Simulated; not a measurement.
# Te2Sc4Cl4O6, PBE: a self-consistent calculation at fixed positions

Program: an electronic-structure code (development build), plane waves with its own PAW datasets. The cell is a known structure type with other elements put in, at an estimated volume. It was generated, and needn't be a real material.

## Input

Lengths are in Å, energies in eV and positions fractional. Keys for the starting density, mixing and convergence are left out.

```yaml
crystal:
  lattice:
    - [6.249618, 0.0, 0.0]
    - [0.813684, 6.31681, 0.0]
    - [2.839843, 2.564178, 6.775193]
  atoms:
    - { symbol: Te, position: [0.22714, 0.23982, 0.75794] }
    - { symbol: Te, position: [0.77286, 0.76018, 0.24206] }
    - { symbol: Sc, position: [0.71739, 0.55894, 0.73304] }
    - { symbol: Sc, position: [0.28261, 0.44106, 0.26696] }
    - { symbol: Sc, position: [0.27495, 0.82169, 0.53835] }
    - { symbol: Sc, position: [0.72505, 0.17831, 0.46165] }
    - { symbol: Cl, position: [0.14839, 0.07679, 0.24609] }
    - { symbol: Cl, position: [0.85161, 0.92321, 0.75391] }
    - { symbol: Cl, position: [0.69513, 0.30414, 0.08531] }
    - { symbol: Cl, position: [0.30487, 0.69586, 0.91469] }
    - { symbol: O, position: [0.5112, 0.3359, 0.7027] }
    - { symbol: O, position: [0.4888, 0.6641, 0.2973] }
    - { symbol: O, position: [0.3342, 0.1641, 0.5339] }
    - { symbol: O, position: [0.6658, 0.8359, 0.4661] }
    - { symbol: O, position: [0.0931, 0.5028, 0.6465] }
    - { symbol: O, position: [0.9069, 0.4972, 0.3535] }
kpoints:
  mp_grid: { grid: [3, 3, 3], shift: [0.0, 0.0, 0.5] }
magnetization:
  spin_polarized: false
scf:
  occupations: { method: fermi_dirac }
  lower_state_search: "off"
hamiltonian:
  pseudopotentials: { kind: paw }
  xc: pbe
basis:
  ecutwfc: 420
```

## Result

- Free energy: -30238.4580 eV per cell, -1889.9036 eV per atom (its zero depends on the PAW datasets)
- Energy extrapolated to zero smearing: -30238.2372 eV per cell
- Valence electrons: 140
- k-points at the start of the run: 14
- Spin: not polarised

Electrons near each atom are the smooth valence density's integral over a sphere (radii in Å: Te 1.40, Sc 1.40, Cl 1.28, O 0.95). The spheres may overlap, only waves up to 11 Å⁻¹ are summed, and the values aren't ionic charges.

| Atom | Electrons |
|---|---|
| Te 1 | 15.19 |
| Te 2 | 15.19 |
| Sc 3 | 9.62 |
| Sc 4 | 9.62 |
| Sc 5 | 9.62 |
| Sc 6 | 9.62 |
| Cl 7 | 6.28 |
| Cl 8 | 6.28 |
| Cl 9 | 6.27 |
| Cl 10 | 6.27 |
| O 11 | 5.82 |
| O 12 | 5.82 |
| O 13 | 5.83 |
| O 14 | 5.83 |
| O 15 | 5.82 |
| O 16 | 5.82 |

Long-wave Fourier components of the smooth valence density, as its integral over the cell times exp(-iG·r), in electrons:

| h k l | d, Å | Re | Im |
|---|---|---|---|
| 0 0 1 | 6.775 | -29.6 | 0.00 |
| 0 1 0 | 5.908 | -12.0 | 0.00 |
| 1 0 0 | 5.818 | -7.16 | 0.00 |
| 0 1 1 | 5.526 | 10.1 | 0.00 |
| 1 0 1 | 5.437 | 18.3 | 0.00 |
| 1 1 1 | 4.695 | 8.96 | 0.00 |
| 1 -1 0 | 4.166 | 18.8 | 0.00 |
| 1 1 0 | 4.125 | -13.9 | 0.00 |
| 0 1 -1 | 3.831 | -19.2 | 0.00 |
| 1 0 -1 | 3.812 | -10.2 | 0.00 |
| 1 1 2 | 3.638 | 28.1 | 0.00 |
| 1 -1 -1 | 3.553 | -3.55 | 0.00 |
| 1 -1 1 | 3.545 | 18.0 | 0.00 |
| 0 1 2 | 3.526 | 13.6 | 0.00 |

This state isn't known to be the ground state.
